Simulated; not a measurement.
# CsTa3O10Ca2, a composed functional: a self-consistent calculation at fixed positions

Program: an electronic-structure code (development build), plane waves with its own PAW datasets. The cell matches entry 1522043 of the Crystallography Open Database, at 1.000 times its volume per atom.

## Input

Lengths are in Å, energies in eV and positions fractional. Keys for the starting density, mixing and convergence are left out.

```yaml
crystal:
  lattice:
    - [3.8659, 0.0, 0.0]
    - [0.0, 3.8659, 0.0]
    - [0.0, 0.0, 15.2538]
  atoms:
    - { symbol: Cs, position: [0.5, 0.5, 0.5] }
    - { symbol: Ta, position: [0.0, 0.0, 0.0] }
    - { symbol: Ta, position: [0.0, 0.0, 0.2788] }
    - { symbol: Ta, position: [0.0, 0.0, 0.7212] }
    - { symbol: O, position: [0.0, 0.5, 0.255] }
    - { symbol: O, position: [0.5, 0.0, 0.255] }
    - { symbol: O, position: [0.0, 0.5, 0.745] }
    - { symbol: O, position: [0.5, 0.0, 0.745] }
    - { symbol: O, position: [0.0, 0.0, 0.125] }
    - { symbol: O, position: [0.0, 0.0, 0.875] }
    - { symbol: O, position: [0.0, 0.0, 0.391] }
    - { symbol: O, position: [0.0, 0.0, 0.609] }
    - { symbol: Ca, position: [0.5, 0.5, 0.146] }
    - { symbol: Ca, position: [0.5, 0.5, 0.854] }
    - { symbol: O, position: [0.0, 0.5, 0.0] }
    - { symbol: O, position: [0.5, 0.0, 0.0] }
kpoints:
  mp_grid: { grid: [5, 5, 2], shift: [0.5, 0.5, 0.0] }
magnetization:
  spin_polarized: false
scf:
  occupations: { method: fermi_dirac, width: 0.0894 }
  lower_state_search: "off"
hamiltonian:
  pseudopotentials: { kind: paw }
  xc:
    exchange: { pbe: { weight: 1.0, kappa: 1.19, mu: 0.2293 } }
    correlation: pbe
basis:
  ecutwfc: 420
```

## Result

- Free energy: -44910.8929 eV per cell, -2806.9308 eV per atom (its zero depends on the PAW datasets)
- Energy extrapolated to zero smearing: -44910.8929 eV per cell
- Valence electrons: 128
- k-points at the start of the run: 12
- Spin: not polarised

Electrons near each atom are the smooth valence density's integral over a sphere (radii in Å: Cs 1.40, Ta 1.40, O 0.95, Ca 1.40). The spheres may overlap, only waves up to 11 Å⁻¹ are summed, and the values aren't ionic charges.

| Atom | Electrons |
|---|---|
| Cs 1 | 6.71 |
| Ta 2 | 12.50 |
| Ta 3 | 12.47 |
| Ta 4 | 12.47 |
| O 5 | 5.85 |
| O 6 | 5.85 |
| O 7 | 5.85 |
| O 8 | 5.85 |
| O 9 | 5.78 |
| O 10 | 5.78 |
| O 11 | 5.84 |
| O 12 | 5.84 |
| Ca 13 | 8.37 |
| Ca 14 | 8.37 |
| O 15 | 5.87 |
| O 16 | 5.87 |

Long-wave Fourier components of the smooth valence density, as its integral over the cell times exp(-iG·r), in electrons:

| h k l | d, Å | Re | Im |
|---|---|---|---|
| 0 0 1 | 15.254 | 21.6 | 0.00 |
| 0 0 2 | 7.627 | -16.3 | 0.00 |
| 0 0 3 | 5.085 | 9.99 | 0.00 |
| 0 1 0 | 3.866 | 27.3 | 0.00 |
| 1 0 0 | 3.866 | 27.3 | 0.00 |
| 0 0 4 | 3.813 | 23.9 | 0.00 |
| 0 1 1 | 3.747 | 0.76 | 0.00 |
| 0 1 -1 | 3.747 | 0.76 | 0.00 |
| 1 0 1 | 3.747 | 0.76 | 0.00 |
| 1 0 -1 | 3.747 | 0.76 | 0.00 |
| 0 1 2 | 3.448 | -5.02 | 0.00 |
| 0 1 -2 | 3.448 | -5.02 | 0.00 |
| 1 0 2 | 3.448 | -5.02 | 0.00 |
| 1 0 -2 | 3.448 | -5.02 | 0.00 |

This state isn't known to be the ground state.
